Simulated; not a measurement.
# Cs2Pt3S4, a composed functional: a self-consistent calculation at fixed positions

Program: an electronic-structure code (development build), plane waves with its own PAW datasets. The cell is a known structure type with other elements put in, then strained and with its atoms displaced. It was generated, and needn't be a real material.

## Input

Lengths are in Å, energies in eV and positions fractional. Keys for the starting density, mixing and convergence are left out.

```yaml
crystal:
  lattice:
    - [-3.267932, 5.514236, -0.154491]
    - [3.420322, -0.099719, 6.853346]
    - [3.202789, 5.475835, 0.023239]
  atoms:
    - { symbol: Cs, position: [0.374645, 0.658662, 0.613871] }
    - { symbol: Cs, position: [0.61114, 0.297233, 0.382316] }
    - { symbol: Pt, position: [0.022265, 0.016771, 0.00355] }
    - { symbol: S, position: [0.258317, 0.258967, 0.051066] }
    - { symbol: S, position: [0.895547, 0.207211, 0.685398] }
    - { symbol: S, position: [0.678075, 0.765033, 0.972331] }
    - { symbol: S, position: [0.103866, 0.763298, 0.254404] }
    - { symbol: Pt, position: [0.012933, 0.997683, 0.509632] }
    - { symbol: Pt, position: [0.451965, 0.946696, 0.011995] }
kpoints:
  mp_grid: { grid: [4, 3, 4], shift: [0.0, 0.0, 0.5] }
magnetization:
  spin_polarized: false
scf:
  occupations: { method: fermi_dirac, width: 0.0167 }
  lower_state_search: "off"
hamiltonian:
  pseudopotentials: { kind: paw }
  xc: { exchange: { b88: 0.63, pbe: 0.37 }, correlation: lda }
basis:
  ecutwfc: 420
```

## Result

- Free energy: -53103.0818 eV per cell, -5900.3424 eV per atom (its zero depends on the PAW datasets)
- Energy extrapolated to zero smearing: -53103.0818 eV per cell
- Valence electrons: 96
- k-points at the start of the run: 24
- Spin: not polarised

Electrons near each atom are the smooth valence density's integral over a sphere (radii in Å: Cs 1.40, Pt 1.40, S 1.32). The spheres may overlap, only waves up to 11 Å⁻¹ are summed, and the values aren't ionic charges.

| Atom | Electrons |
|---|---|
| Cs 1 | 6.73 |
| Cs 2 | 6.73 |
| Pt 3 | 16.96 |
| S 4 | 5.43 |
| S 5 | 5.50 |
| S 6 | 5.49 |
| S 7 | 6.37 |
| Pt 8 | 17.05 |
| Pt 9 | 17.75 |

Long-wave Fourier components of the smooth valence density, as the integral over the cell of the density times exp(-iG·r), in electrons:

| h k l | d, Å | Re | Im |
|---|---|---|---|
| 0 1 0 | 6.755 | 43.6 | 3.06 |
| 1 0 1 | 5.494 | -14.2 | -5.03 |
| 1 -1 0 | 5.283 | 15.8 | 1.70 |
| 0 1 1 | 5.194 | 17.0 | 4.75 |
| 0 0 1 | 5.067 | 12.9 | -1.66 |
| 1 0 0 | 5.066 | 11.8 | -8.57 |
| 1 -1 1 | 4.312 | -16.9 | 4.05 |
| 1 1 1 | 4.214 | -19.3 | -9.18 |
| 1 -2 0 | 3.615 | 16.6 | 3.98 |
| 0 2 1 | 3.557 | 14.5 | 9.51 |
| 0 1 -1 | 3.437 | 13.2 | 4.37 |
| 1 1 0 | 3.412 | 19.4 | -10.1 |
| 0 2 0 | 3.378 | 16.4 | 3.94 |
| 1 -1 -1 | 3.232 | 5.26 | -0.40 |

This state isn't known to be the ground state.
